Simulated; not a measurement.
# Ca4Cd2As4, PBE: a self-consistent calculation at fixed positions

Program: an electronic-structure code (development build), plane waves with its own PAW datasets. The cell is strained, with displaced atoms. It was generated, and needn't be a real material.

## Input

Lengths are in Å, energies in eV and positions fractional. Keys for the starting density, mixing and convergence are left out.

```yaml
crystal:
  lattice:
    - [4.256928, 0.00781, -0.007655]
    - [2.11353, -8.115476, 0.00832]
    - [0.012666, 0.010512, -7.00868]
  atoms:
    - { symbol: Ca, position: [0.26754, 0.405099, 0.436522] }
    - { symbol: Ca, position: [0.717543, 0.602779, 0.93915] }
    - { symbol: Ca, position: [0.467864, 0.065872, 0.766408] }
    - { symbol: Ca, position: [0.509951, 0.944262, 0.263082] }
    - { symbol: Cd, position: [0.104213, 0.811418, 0.595844] }
    - { symbol: Cd, position: [0.896121, 0.196628, 0.108754] }
    - { symbol: As, position: [0.076269, 0.869879, 0.985111] }
    - { symbol: As, position: [0.941536, 0.132854, 0.469626] }
    - { symbol: As, position: [0.320982, 0.363936, 0.00206] }
    - { symbol: As, position: [0.696196, 0.637524, 0.49144] }
kpoints:
  mp_grid: { grid: [5, 3, 3], shift: [0.5, 0.5, 0.5] }
magnetization:
  spin_polarized: false
scf:
  occupations: { method: cold, width: 0.184 }
  lower_state_search: "off"
hamiltonian:
  pseudopotentials: { kind: paw }
  xc: pbe
basis:
  ecutwfc: 420
```

## Result

- Free energy: -43209.9701 eV per cell, -4320.9970 eV per atom (its zero depends on the PAW datasets)
- Energy extrapolated to zero smearing: -43209.9701 eV per cell
- Valence electrons: 140
- k-points at the start of the run: 23
- Spin: not polarised

Electrons near each atom are the smooth valence density's integral over a sphere (radii in Å: Ca 1.40, Cd 1.40, As 1.40). The spheres may overlap, only waves up to 11 Å⁻¹ are summed, and the values aren't ionic charges.

| Atom | Electrons |
|---|---|
| Ca 1 | 8.46 |
| Ca 2 | 8.43 |
| Ca 3 | 8.50 |
| Ca 4 | 8.54 |
| Cd 5 | 18.86 |
| Cd 6 | 18.92 |
| As 7 | 14.16 |
| As 8 | 14.21 |
| As 9 | 14.18 |
| As 10 | 14.16 |

Long-wave Fourier components of the smooth valence density, as its integral over the cell times exp(-iG·r), in electrons:

| h k l | d, Å | Re | Im |
|---|---|---|---|
| 0 1 0 | 8.119 | 16.0 | -0.58 |
| 0 0 1 | 7.009 | -0.45 | -3.62 |
| 0 1 -1 | 5.313 | 18.9 | -18.6 |
| 0 1 1 | 5.298 | -19.8 | -18.9 |
| 1 0 0 | 4.122 | 22.0 | -1.85 |
| 1 1 0 | 4.114 | 18.5 | -2.16 |
| 0 2 0 | 4.060 | -14.7 | 0.42 |
| 1 0 1 | 3.559 | 6.60 | -5.59 |
| 1 1 1 | 3.552 | -8.87 | 4.88 |
| 1 0 -1 | 3.546 | -12.1 | -2.31 |
| 1 1 -1 | 3.544 | 10.9 | 7.00 |
| 0 2 -1 | 3.517 | 1.82 | 15.9 |
| 0 2 1 | 3.508 | -2.18 | 17.3 |
| 0 0 2 | 3.504 | 48.3 | -9.88 |

This state isn't known to be the ground state.
